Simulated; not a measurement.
# I2Ir2Ca4, PBE with spin-orbit coupling: a self-consistent calculation at fixed positions

Program: an electronic-structure code (development build), plane waves with its own PAW datasets. The cell is a known structure type with other elements put in, at an estimated volume. It was generated, and needn't be a real material.

## Input

Lengths are in Å, energies in eV and positions fractional. Keys for the starting density, mixing and convergence are left out.

```yaml
crystal:
  lattice:
    - [1.973711, 3.418564, 0.0]
    - [-1.973711, 3.418564, 0.0]
    - [0.0, 0.0, 22.584083]
  atoms:
    - { symbol: I, position: [0.3333, 0.3334, 0.75] }
    - { symbol: I, position: [0.6666, 0.6667, 0.25] }
    - { symbol: Ir, position: [0.0, 0.0, 0.0], spin: 1, spin_axis: [0.0, 0.0, 1.0] }
    - { symbol: Ir, position: [0.0, 0.0, 0.5], spin: 1, spin_axis: [0.0, 0.0, 1.0] }
    - { symbol: Ca, position: [0.3333, 0.3334, 0.0826] }
    - { symbol: Ca, position: [0.6666, 0.6667, 0.5826] }
    - { symbol: Ca, position: [0.3333, 0.3334, 0.4174] }
    - { symbol: Ca, position: [0.6667, 0.6667, 0.9174] }
kpoints:
  mp_grid: { grid: [5, 5, 1], shift: [0.0, 0.0, 0.0] }
magnetization:
  noncollinear: true
  spin_orbit: true
scf:
  occupations: { method: fermi_dirac }
hamiltonian:
  pseudopotentials: { kind: paw_fr }
  xc: pbe
total_charge: -2
basis:
  ecutwfc: 420
```

## Result

- Free energy: -46222.5771 eV per cell, -5777.8221 eV per atom (its zero depends on the PAW datasets)
- Energy extrapolated to zero smearing: -46222.4869 eV per cell
- Valence electrons: 110
- k-points at the start of the run: 25
- Spin: spinor wavefunctions, with every site's spin moment under 0.01 μB

Electrons near each atom are the smooth valence density's integral over a sphere (radii in Å: I 1.40, Ir 1.40, Ca 1.40). The spheres may overlap, only waves up to 11 Å⁻¹ are summed, and the values aren't ionic charges.

| Atom | Electrons |
|---|---|
| I 1 | 15.14 |
| I 2 | 15.14 |
| Ir 3 | 15.84 |
| Ir 4 | 15.84 |
| Ca 5 | 8.52 |
| Ca 6 | 8.52 |
| Ca 7 | 8.52 |
| Ca 8 | 8.52 |

Long-wave Fourier components of the smooth valence density, as its integral over the cell times exp(-iG·r), in electrons:

| h k l | d, Å | Re | Im |
|---|---|---|---|
| 0 0 2 | 11.292 | 19.3 | 0.00 |
| 0 0 4 | 5.646 | 43.5 | 0.00 |
| 0 0 6 | 3.764 | -26.7 | 0.00 |
| 0 1 0 | 3.419 | -1.05 | 0.01 |
| 1 0 0 | 3.419 | -1.05 | -0.01 |
| 1 1 0 | 3.419 | -1.04 | 0.00 |
| 0 1 1 | 3.380 | 8.85 | 0.00 |
| 0 1 -1 | 3.380 | -8.85 | 0.00 |
| 1 0 1 | 3.380 | 8.85 | 0.01 |
| 1 0 -1 | 3.380 | -8.84 | 0.00 |
| 1 1 1 | 3.380 | -8.85 | 0.00 |
| 1 1 -1 | 3.380 | 8.85 | 0.00 |
| 0 1 2 | 3.272 | 26.4 | 0.00 |
| 0 1 -2 | 3.272 | 26.4 | 0.00 |

This state isn't known to be the ground state.
